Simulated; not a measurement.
# VHgCl3, PBE: a self-consistent calculation at fixed positions

Program: an electronic-structure code (development build), plane waves with its own PAW datasets. The cell is a known structure type with other elements put in, then strained and with its atoms displaced. It was generated, and needn't be a real material.

## Input

Lengths are in Å, energies in eV and positions fractional. Keys for the starting density, mixing and convergence are left out.

```yaml
crystal:
  lattice:
    - [5.069557, -0.024716, -0.052713]
    - [-0.024716, 5.108037, -0.013755]
    - [-0.052713, -0.013755, 5.03184]
  atoms:
    - { symbol: V, position: [0.977685, 0.038014, 0.978877] }
    - { symbol: Hg, position: [0.512767, 0.538875, 0.453976] }
    - { symbol: Cl, position: [0.999789, 0.477119, 0.463896] }
    - { symbol: Cl, position: [0.575571, 0.971622, 0.509793] }
    - { symbol: Cl, position: [0.498522, 0.450307, 0.983689] }
kpoints:
  mp_grid: { grid: [4, 4, 4], shift: [0.0, 0.5, 0.0] }
magnetization:
  spin_polarized: false
scf:
  occupations: { method: fermi_dirac }
  lower_state_search: "off"
hamiltonian:
  pseudopotentials: { kind: paw }
  xc: pbe
basis:
  ecutwfc: 420
```

## Result

- Free energy: -19961.0550 eV per cell, -3992.2110 eV per atom (its zero depends on the PAW datasets)
- Energy extrapolated to zero smearing: -19960.7631 eV per cell
- Valence electrons: 54
- k-points at the start of the run: 32
- Spin: not polarised

Electrons near each atom are the smooth valence density's integral over a sphere (radii in Å: V 1.40, Hg 1.40, Cl 1.28). The spheres may overlap, only waves up to 11 Å⁻¹ are summed, and the values aren't ionic charges.

| Atom | Electrons |
|---|---|
| V 1 | 11.40 |
| Hg 2 | 18.77 |
| Cl 3 | 6.23 |
| Cl 4 | 6.31 |
| Cl 5 | 6.24 |

Long-wave Fourier components of the smooth valence density, as its integral over the cell times exp(-iG·r), in electrons:

| h k l | d, Å | Re | Im |
|---|---|---|---|
| 0 1 0 | 5.108 | -11.1 | -0.06 |
| 1 0 0 | 5.069 | -10.9 | 5.33 |
| 0 0 1 | 5.031 | -10.7 | -3.64 |
| 1 -1 0 | 3.616 | 19.0 | 7.78 |
| 1 0 -1 | 3.609 | 17.8 | -5.39 |
| 0 1 -1 | 3.594 | 16.6 | -12.9 |
| 1 1 0 | 3.580 | 18.2 | -3.39 |
| 0 1 1 | 3.574 | 19.0 | -1.05 |
| 1 0 1 | 3.534 | 17.8 | 1.78 |
| 1 -1 -1 | 2.951 | 4.96 | -0.94 |
| 1 1 -1 | 2.943 | 8.00 | 4.87 |
| 1 -1 1 | 2.921 | 5.36 | -3.90 |
| 1 1 1 | 2.892 | 5.30 | 2.11 |
| 0 2 0 | 2.554 | 23.3 | -5.27 |

This state isn't known to be the ground state.
